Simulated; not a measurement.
# Cu8Ba2S6, r2SCAN +U: a self-consistent calculation at fixed positions

Program: an electronic-structure code (development build), plane waves with its own PAW datasets. The cell is strained, with displaced atoms. It was generated, and needn't be a real material.

## Input

Lengths are in Å, energies in eV and positions fractional. Keys for the starting density, mixing and convergence are left out.

```yaml
crystal:
  lattice:
    - [4.095988, -0.023686, -0.017296]
    - [2.088451, -7.100385, -0.12647]
    - [0.044209, -0.176316, -10.71589]
  atoms:
    - { symbol: Cu, position: [0.10552, 0.780219, 0.461151] }
    - { symbol: Cu, position: [0.894748, 0.210559, 0.972458] }
    - { symbol: Cu, position: [0.884764, 0.213313, 0.532154] }
    - { symbol: Cu, position: [0.120656, 0.783963, 0.032755] }
    - { symbol: Ba, position: [0.254228, 0.511626, 0.747823] }
    - { symbol: Ba, position: [0.753623, 0.494858, 0.250049] }
    - { symbol: S, position: [0.086179, 0.859461, 0.252494] }
    - { symbol: S, position: [0.938709, 0.133949, 0.754489] }
    - { symbol: S, position: [0.656907, 0.697498, 0.551483] }
    - { symbol: S, position: [0.349882, 0.302767, 0.057381] }
    - { symbol: S, position: [0.346646, 0.304674, 0.439015] }
    - { symbol: S, position: [0.647879, 0.695824, 0.942307] }
    - { symbol: Cu, position: [0.49626, 0.000843, 0.630379] }
    - { symbol: Cu, position: [0.515603, 0.995713, 0.129459] }
    - { symbol: Cu, position: [0.482839, 0.997266, 0.370857] }
    - { symbol: Cu, position: [0.486396, 0.995628, 0.877449] }
kpoints:
  mp_grid: { grid: [5, 3, 2], shift: [0.0, 0.5, 0.0] }
magnetization:
  spin_polarized: false
scf:
  occupations: { method: fermi_dirac, width: 0.0229 }
  lower_state_search: "off"
hamiltonian:
  pseudopotentials: { kind: paw }
  xc: r2scan
  hubbard:
    projectors: all-electron-ortho-atomic
    sites: [{ species: Cu, l: d, u: 5.4, j: 0.78 }]
basis:
  ecutwfc: 500
```

## Result

- Free energy: -70422.9055 eV per cell, -4401.4316 eV per atom (its zero depends on the PAW datasets)
- Energy extrapolated to zero smearing: -70422.9055 eV per cell
- Valence electrons: 208
- k-points at the start of the run: 16
- Spin: not polarised

Electrons near each atom are the smooth valence density's integral over a sphere (radii in Å: Cu 1.40, Ba 1.40, S 1.32). The spheres may overlap, only waves up to 11 Å⁻¹ are summed, and the values aren't ionic charges.

| Atom | Electrons |
|---|---|
| Cu 1 | 18.67 |
| Cu 2 | 18.55 |
| Cu 3 | 18.52 |
| Cu 4 | 18.52 |
| Ba 5 | 7.34 |
| Ba 6 | 7.36 |
| S 7 | 5.40 |
| S 8 | 5.36 |
| S 9 | 5.41 |
| S 10 | 5.41 |
| S 11 | 5.39 |
| S 12 | 5.45 |
| Cu 13 | 18.41 |
| Cu 14 | 18.49 |
| Cu 15 | 18.46 |
| Cu 16 | 18.53 |

Eigenvalues of the Hubbard occupation matrices (for one spin):

- Cu 1 3d: 0.98 0.98 0.98 0.99 0.99
- Cu 2 3d: 0.98 0.98 0.99 0.99 1.00
- Cu 3 3d: 0.98 0.98 0.99 1.00 1.00
- Cu 4 3d: 0.98 0.98 0.99 0.99 1.00
- Cu 13 3d: 0.98 0.99 0.99 0.99 0.99
- Cu 14 3d: 0.98 0.99 0.99 0.99 0.99
- Cu 15 3d: 0.98 0.99 0.99 0.99 0.99
- Cu 16 3d: 0.97 0.99 0.99 0.99 0.99

Long-wave Fourier components of the smooth valence density, as its integral over the cell times exp(-iG·r), in electrons:

| h k l | d, Å | Re | Im |
|---|---|---|---|
| 0 0 1 | 10.711 | 0.81 | -2.14 |
| 0 1 0 | 7.085 | 71.7 | 1.94 |
| 0 1 1 | 6.001 | 16.0 | 0.10 |
| 0 1 -1 | 5.822 | -13.0 | 0.44 |
| 0 0 2 | 5.356 | 52.2 | 0.97 |
| 0 1 2 | 4.342 | 10.1 | -0.62 |
| 0 1 -2 | 4.206 | 14.8 | -0.96 |
| 1 1 0 | 3.946 | -14.2 | -2.92 |
| 1 0 0 | 3.923 | -17.1 | -2.85 |
| 1 1 1 | 3.724 | 6.81 | -1.22 |
| 1 0 -1 | 3.685 | 4.35 | -0.01 |
| 1 1 -1 | 3.683 | -5.62 | -1.03 |
| 1 0 1 | 3.682 | -6.01 | -0.75 |
| 0 0 3 | 3.570 | 3.33 | -1.91 |

This state isn't known to be the ground state.
